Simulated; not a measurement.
# As2In2O9Rb2, r2SCAN: a self-consistent calculation at fixed positions

Program: an electronic-structure code (development build), plane waves with its own PAW datasets. The cell is a known structure type with other elements put in, then strained and with its atoms displaced. It was generated, and needn't be a real material.

## Input

Lengths are in Å, energies in eV and positions fractional. Keys for the starting density, mixing and convergence are left out.

```yaml
crystal:
  lattice:
    - [7.16282, 0.048656, 0.042435]
    - [-0.680661, 8.368179, 0.088003]
    - [-1.54493, -1.640148, 4.544138]
  atoms:
    - { symbol: As, position: [0.834176, 0.269598, 0.089248] }
    - { symbol: As, position: [0.129791, 0.734718, 0.858993] }
    - { symbol: In, position: [0.762939, 0.466487, 0.696187] }
    - { symbol: In, position: [0.274573, 0.501371, 0.284121] }
    - { symbol: O, position: [0.784121, 0.280323, 0.418842] }
    - { symbol: O, position: [0.21546, 0.7153, 0.574929] }
    - { symbol: O, position: [0.771439, 0.099676, 0.856933] }
    - { symbol: O, position: [0.233603, 0.885654, 0.134568] }
    - { symbol: O, position: [0.766819, 0.441695, 0.036841] }
    - { symbol: O, position: [0.25589, 0.596059, 0.988105] }
    - { symbol: O, position: [0.903973, 0.691483, 0.782063] }
    - { symbol: O, position: [0.042328, 0.34731, 0.221726] }
    - { symbol: O, position: [0.507832, 0.505071, 0.451889] }
    - { symbol: Rb, position: [0.698633, 0.839856, 0.263826] }
    - { symbol: Rb, position: [0.313101, 0.168358, 0.734937] }
kpoints:
  mp_grid: { grid: [3, 3, 4], shift: [0.5, 0.5, 0.5] }
magnetization:
  spin_polarized: false
scf:
  occupations: { method: fermi_dirac, width: 0.0344 }
  lower_state_search: "off"
hamiltonian:
  pseudopotentials: { kind: paw }
  xc: r2scan
basis:
  ecutwfc: 500
```

## Result

- Free energy: -32616.7226 eV per cell, -2174.4482 eV per atom (its zero depends on the PAW datasets)
- Energy extrapolated to zero smearing: -32616.7226 eV per cell
- Valence electrons: 128
- k-points at the start of the run: 18
- Spin: not polarised

Electrons near each atom are the smooth valence density's integral over a sphere (radii in Å: As 1.40, In 1.40, O 0.95, Rb 1.40). The spheres may overlap, only waves up to 11 Å⁻¹ are summed, and the values aren't ionic charges.

| Atom | Electrons |
|---|---|
| As 1 | 18.91 |
| As 2 | 18.29 |
| In 3 | 12.76 |
| In 4 | 13.13 |
| O 5 | 5.88 |
| O 6 | 5.81 |
| O 7 | 6.01 |
| O 8 | 5.98 |
| O 9 | 6.06 |
| O 10 | 5.95 |
| O 11 | 6.09 |
| O 12 | 6.32 |
| O 13 | 6.03 |
| Rb 14 | 7.43 |
| Rb 15 | 7.43 |

Long-wave Fourier components of the smooth valence density, as its integral over the cell times exp(-iG·r), in electrons:

| h k l | d, Å | Re | Im |
|---|---|---|---|
| 0 1 0 | 7.914 | -32.9 | 0.18 |
| 1 0 0 | 6.723 | 18.5 | 3.99 |
| 1 -1 0 | 5.638 | -32.7 | -2.52 |
| 1 1 0 | 4.728 | 27.8 | 1.08 |
| 0 1 -1 | 4.674 | 18.1 | -4.33 |
| 0 0 1 | 4.571 | 16.1 | -0.12 |
| 1 0 -1 | 4.565 | 18.0 | -3.92 |
| 1 1 -1 | 4.363 | 13.5 | 1.77 |
| 0 2 0 | 3.957 | -11.7 | 4.15 |
| 1 -2 0 | 3.708 | -8.01 | -3.32 |
| 1 -1 -1 | 3.642 | -51.1 | 3.02 |
| 0 2 -1 | 3.637 | -37.4 | 6.86 |
| 0 1 1 | 3.494 | -8.11 | 3.54 |
| 1 -1 1 | 3.465 | 14.1 | -2.66 |

This state isn't known to be the ground state.
